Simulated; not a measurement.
# Bi4S4Br4, a composed functional: a self-consistent calculation at fixed positions

Program: an electronic-structure code (development build), plane waves with its own PAW datasets. The cell matches entry 1535795 of the Crystallography Open Database, at 0.991 times its volume per atom.

## Input

Lengths are in Å, energies in eV and positions fractional. Keys for the starting density, mixing and convergence are left out.

```yaml
crystal:
  lattice:
    - [7.99663279, 0.0, 0.0]
    - [0.0, 9.67173792, 0.0]
    - [0.0, 0.0, 3.9983164]
  atoms:
    - { symbol: Bi, position: [0.138, 0.135, 0.25] }
    - { symbol: Bi, position: [0.862, 0.865, 0.75] }
    - { symbol: Bi, position: [0.638, 0.365, 0.25] }
    - { symbol: Bi, position: [0.362, 0.635, 0.75] }
    - { symbol: S, position: [0.8, 0.04, 0.25] }
    - { symbol: S, position: [0.2, 0.96, 0.75] }
    - { symbol: S, position: [0.3, 0.46, 0.25] }
    - { symbol: S, position: [0.7, 0.54, 0.75] }
    - { symbol: Br, position: [0.48, 0.82, 0.25] }
    - { symbol: Br, position: [0.52, 0.18, 0.75] }
    - { symbol: Br, position: [0.98, 0.68, 0.25] }
    - { symbol: Br, position: [0.02, 0.32, 0.75] }
kpoints:
  mp_grid: { grid: [3, 2, 5], shift: [0.0, 0.0, 0.5] }
magnetization:
  spin_polarized: false
scf:
  occupations: { method: fermi_dirac }
  lower_state_search: "off"
hamiltonian:
  pseudopotentials: { kind: paw }
  xc: { exchange: r2scan, correlation: pbesol }
basis:
  ecutwfc: 500
```

## Result

- Free energy: -64540.1064 eV per cell, -5378.3422 eV per atom (its zero depends on the PAW datasets)
- Energy extrapolated to zero smearing: -64540.1064 eV per cell
- Valence electrons: 112
- k-points at the start of the run: 12
- Spin: not polarised

Electrons near each atom are the smooth valence density's integral over a sphere (radii in Å: Bi 1.40, S 1.32, Br 1.40). The spheres may overlap, only waves up to 11 Å⁻¹ are summed, and the values aren't ionic charges.

| Atom | Electrons |
|---|---|
| Bi 1 | 12.60 |
| Bi 2 | 12.60 |
| Bi 3 | 12.60 |
| Bi 4 | 12.60 |
| S 5 | 5.32 |
| S 6 | 5.32 |
| S 7 | 5.32 |
| S 8 | 5.32 |
| Br 9 | 6.16 |
| Br 10 | 6.16 |
| Br 11 | 6.16 |
| Br 12 | 6.16 |

Long-wave Fourier components of the smooth valence density, as its integral over the cell times exp(-iG·r), in electrons:

| h k l | d, Å | Re | Im |
|---|---|---|---|
| 1 1 0 | 6.163 | 17.5 | 0.00 |
| 1 -1 0 | 6.163 | 17.5 | 0.00 |
| 0 2 0 | 4.836 | -2.93 | 0.00 |
| 1 2 0 | 4.138 | -21.8 | 0.00 |
| 1 -2 0 | 4.138 | 21.8 | 0.00 |
| 2 0 0 | 3.998 | -2.20 | 0.00 |
| 0 1 1 | 3.695 | -17.4 | 0.00 |
| 0 1 -1 | 3.695 | 17.4 | 0.00 |
| 2 1 0 | 3.695 | -29.4 | 0.00 |
| 2 -1 0 | 3.695 | 29.4 | 0.00 |
| 1 1 1 | 3.354 | -6.65 | 0.00 |
| 1 1 -1 | 3.354 | 6.65 | 0.00 |
| 1 -1 1 | 3.354 | -6.65 | 0.00 |
| 1 -1 -1 | 3.354 | 6.65 | 0.00 |

This state isn't known to be the ground state.
